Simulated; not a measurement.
# Bi2Se2Te, PBE: a self-consistent calculation at fixed positions

Program: an electronic-structure code (development build), plane waves with its own PAW datasets. The cell is strained, with displaced atoms. It was generated, and needn't be a real material.

## Input

Lengths are in Å, energies in eV and positions fractional. Keys for the starting density, mixing and convergence are left out.

```yaml
crystal:
  lattice:
    - [4.035307, 0.032651, 0.001991]
    - [-1.989377, 3.475077, 0.017776]
    - [-2.003605, 1.197804, 9.367173]
  atoms:
    - { symbol: Bi, position: [0.380521, 0.60589, 0.202423] }
    - { symbol: Bi, position: [0.676313, 0.404922, 0.822603] }
    - { symbol: Se, position: [0.178065, 0.757078, 0.656305] }
    - { symbol: Se, position: [0.710462, 0.148601, 0.368724] }
    - { symbol: Te, position: [0.044881, 0.078683, 0.957317] }
kpoints:
  mp_grid: { grid: [5, 5, 2], shift: [0.0, 0.5, 0.0] }
magnetization:
  spin_polarized: false
scf:
  occupations: { method: fermi_dirac }
  lower_state_search: "off"
hamiltonian:
  pseudopotentials: { kind: paw }
  xc: pbe
basis:
  ecutwfc: 420
```

## Result

- Free energy: -42708.4226 eV per cell, -8541.6845 eV per atom (its zero depends on the PAW datasets)
- Energy extrapolated to zero smearing: -42708.4194 eV per cell
- Valence electrons: 78
- k-points at the start of the run: 26
- Spin: not polarised

Electrons near each atom are the smooth valence density's integral over a sphere (radii in Å: Bi 1.40, Se 1.40, Te 1.40). The spheres may overlap, only waves up to 11 Å⁻¹ are summed, and the values aren't ionic charges.

| Atom | Electrons |
|---|---|
| Bi 1 | 12.78 |
| Bi 2 | 13.20 |
| Se 3 | 15.05 |
| Se 4 | 14.93 |
| Te 5 | 14.53 |

Long-wave Fourier components of the smooth valence density, as its integral over the cell times exp(-iG·r), in electrons:

| h k l | d, Å | Re | Im |
|---|---|---|---|
| 0 0 1 | 9.361 | 5.69 | 4.71 |
| 0 0 2 | 4.681 | -11.4 | 9.81 |
| 1 0 0 | 3.494 | 1.79 | -0.27 |
| 0 1 0 | 3.460 | 2.31 | -2.19 |
| 1 -1 -1 | 3.445 | -0.87 | 1.20 |
| 1 0 -1 | 3.408 | 0.01 | -14.6 |
| 0 1 1 | 3.396 | -7.20 | -7.65 |
| 1 -1 0 | 3.364 | -10.7 | 1.02 |
| 1 0 1 | 3.153 | 9.92 | 8.28 |
| 0 0 3 | 3.120 | 12.0 | 5.74 |
| 1 -1 -2 | 3.116 | 11.6 | -0.28 |
| 0 1 -1 | 3.113 | 4.33 | -2.95 |
| 0 1 2 | 2.979 | 42.5 | -0.01 |
| 1 0 -2 | 2.973 | 39.6 | 2.84 |

This state isn't known to be the ground state.
